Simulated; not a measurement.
# Au2Zn2As2F2, Hartree-Fock: a self-consistent calculation at fixed positions

Program: an electronic-structure code (development build), plane waves with its own PAW datasets. The cell is a known structure type with other elements put in, at an estimated volume. It was generated, and needn't be a real material.

## Input

Lengths are in Å, energies in eV and positions fractional. Keys for the starting density, mixing and convergence are left out.

```yaml
crystal:
  lattice:
    - [3.901501, 0.0, 0.0]
    - [0.0, 3.901501, 0.0]
    - [0.0, 0.0, 8.877563]
  atoms:
    - { symbol: Au, position: [0.25, 0.25, 0.33177] }
    - { symbol: Au, position: [0.75, 0.75, 0.66823] }
    - { symbol: Zn, position: [0.25, 0.75, 0.0] }
    - { symbol: Zn, position: [0.75, 0.25, 0.0] }
    - { symbol: As, position: [0.75, 0.75, 0.1491] }
    - { symbol: As, position: [0.25, 0.25, 0.8509] }
    - { symbol: F, position: [0.25, 0.75, 0.5] }
    - { symbol: F, position: [0.75, 0.25, 0.5] }
kpoints:
  mp_grid: { grid: [3, 3, 1], shift: [0, 0, 0] }
magnetization:
  spin_polarized: false
scf:
  occupations: { method: fermi_dirac }
hamiltonian:
  pseudopotentials: { kind: paw }
  xc: hf
basis:
  ecutwfc: 420
```

## Result

The hybrid ran on the mesh above. Its free energy and density were then corrected to a 5×5×2 mesh, by adding the change that a PBE run showed between the two meshes.

- Free energy: -43822.3983 eV per cell, -5477.7998 eV per atom (its zero depends on the PAW datasets)
- Valence electrons: 106
- k-points at the start of the run: 3
- Spin: not polarised

Electrons near each atom are the smooth valence density's integral over a sphere (radii in Å: Au 1.40, Zn 1.40, As 1.40, F 0.96). The spheres may overlap, only waves up to 11 Å⁻¹ are summed, and the values aren't ionic charges.

| Atom | Electrons |
|---|---|
| Au 1 | 17.49 |
| Au 2 | 17.49 |
| Zn 3 | 11.75 |
| Zn 4 | 11.75 |
| As 5 | 14.17 |
| As 6 | 14.17 |
| F 7 | 6.80 |
| F 8 | 6.80 |

Long-wave Fourier components of the smooth valence density, as its integral over the cell times exp(-iG·r), in electrons:

| h k l | d, Å | Re | Im |
|---|---|---|---|
| 0 0 1 | 8.878 | 8.04 | 0.00 |
| 0 0 2 | 4.439 | 10.0 | 0.00 |
| 0 1 1 | 3.572 | -5.57 | 0.00 |
| 0 1 -1 | 3.572 | 5.57 | 0.00 |
| 1 0 1 | 3.572 | -5.57 | 0.00 |
| 1 0 -1 | 3.572 | 5.57 | 0.00 |
| 0 0 3 | 2.959 | 10.3 | 0.00 |
| 0 1 2 | 2.930 | 38.6 | 0.00 |
| 0 1 -2 | 2.930 | -38.6 | 0.00 |
| 1 0 2 | 2.930 | 38.6 | 0.00 |
| 1 0 -2 | 2.930 | -38.6 | 0.00 |
| 1 1 0 | 2.759 | -14.0 | 0.00 |
| 1 -1 0 | 2.759 | 14.0 | 0.00 |
| 1 1 1 | 2.635 | 4.72 | 0.00 |

This state isn't known to be the ground state.
